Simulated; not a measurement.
# Ba2Bi2Ag2, PBE with spin-orbit coupling: a self-consistent calculation at fixed positions

Program: an electronic-structure code (development build), plane waves with its own PAW datasets. The cell is a crystal's, with a point defect. It was generated, and needn't be a real material.

## Input

Lengths are in Å, energies in eV and positions fractional. Keys for the starting density, mixing and convergence are left out.

```yaml
crystal:
  lattice:
    - [4.984085, -0.035612, 0.006642]
    - [-2.522884, 4.258971, 0.037318]
    - [0.012264, 0.086641, 9.315418]
  atoms:
    - { symbol: Ba, position: [0.980253, 0.998931, 0.015502] }
    - { symbol: Ba, position: [0.992813, 0.995059, 0.505854] }
    - { symbol: Bi, position: [0.360784, 0.686463, 0.247678] }
    - { symbol: Ag, position: [0.645416, 0.35049, 0.744208] }
    - { symbol: Ag, position: [0.340253, 0.709101, 0.750368] }
    - { symbol: Bi, position: [0.635153, 0.344666, 0.265707] }
kpoints:
  mp_grid: { grid: [4, 4, 2], shift: [0.5, 0.0, 0.0] }
magnetization:
  noncollinear: true
  spin_orbit: true
scf:
  occupations: { method: fermi_dirac, width: 0.0127 }
hamiltonian:
  pseudopotentials: { kind: paw_fr }
  xc: pbe
basis:
  ecutwfc: 420
```

## Result

- Free energy: -51972.6282 eV per cell, -8662.1047 eV per atom (its zero depends on the PAW datasets)
- Energy extrapolated to zero smearing: -51972.6273 eV per cell
- Valence electrons: 88
- k-points at the start of the run: 16
- Spin: spinor wavefunctions, with every site's spin moment under 0.01 μB

Electrons near each atom are the smooth valence density's integral over a sphere (radii in Å: Ba 1.40, Bi 1.40, Ag 1.40). The spheres may overlap, only waves up to 11 Å⁻¹ are summed, and the values aren't ionic charges.

| Atom | Electrons |
|---|---|
| Ba 1 | 7.36 |
| Ba 2 | 7.36 |
| Bi 3 | 13.14 |
| Ag 4 | 18.01 |
| Ag 5 | 18.00 |
| Bi 6 | 13.13 |

Long-wave Fourier components of the smooth valence density, as the integral over the cell of the density times exp(-iG·r), in electrons:

| h k l | d, Å | Re | Im |
|---|---|---|---|
| 0 0 1 | 9.314 | -1.83 | 8.04 |
| 0 0 2 | 4.657 | -42.1 | -0.84 |
| 1 -1 0 | 4.324 | -11.3 | -3.62 |
| 1 0 0 | 4.270 | -20.6 | -0.03 |
| 0 1 0 | 4.240 | -12.1 | 3.67 |
| 1 -1 -1 | 3.933 | -2.41 | 9.53 |
| 1 -1 1 | 3.911 | 2.91 | -5.18 |
| 1 0 1 | 3.899 | 1.44 | -5.12 |
| 0 1 1 | 3.887 | -0.61 | -1.95 |
| 1 0 -1 | 3.864 | 0.19 | 3.29 |
| 0 1 -1 | 3.832 | 2.17 | 4.58 |
| 1 -1 -2 | 3.180 | 24.9 | 5.01 |
| 1 0 2 | 3.166 | 32.7 | 0.22 |
| 0 1 2 | 3.165 | 27.1 | -4.18 |

This state isn't known to be the ground state.
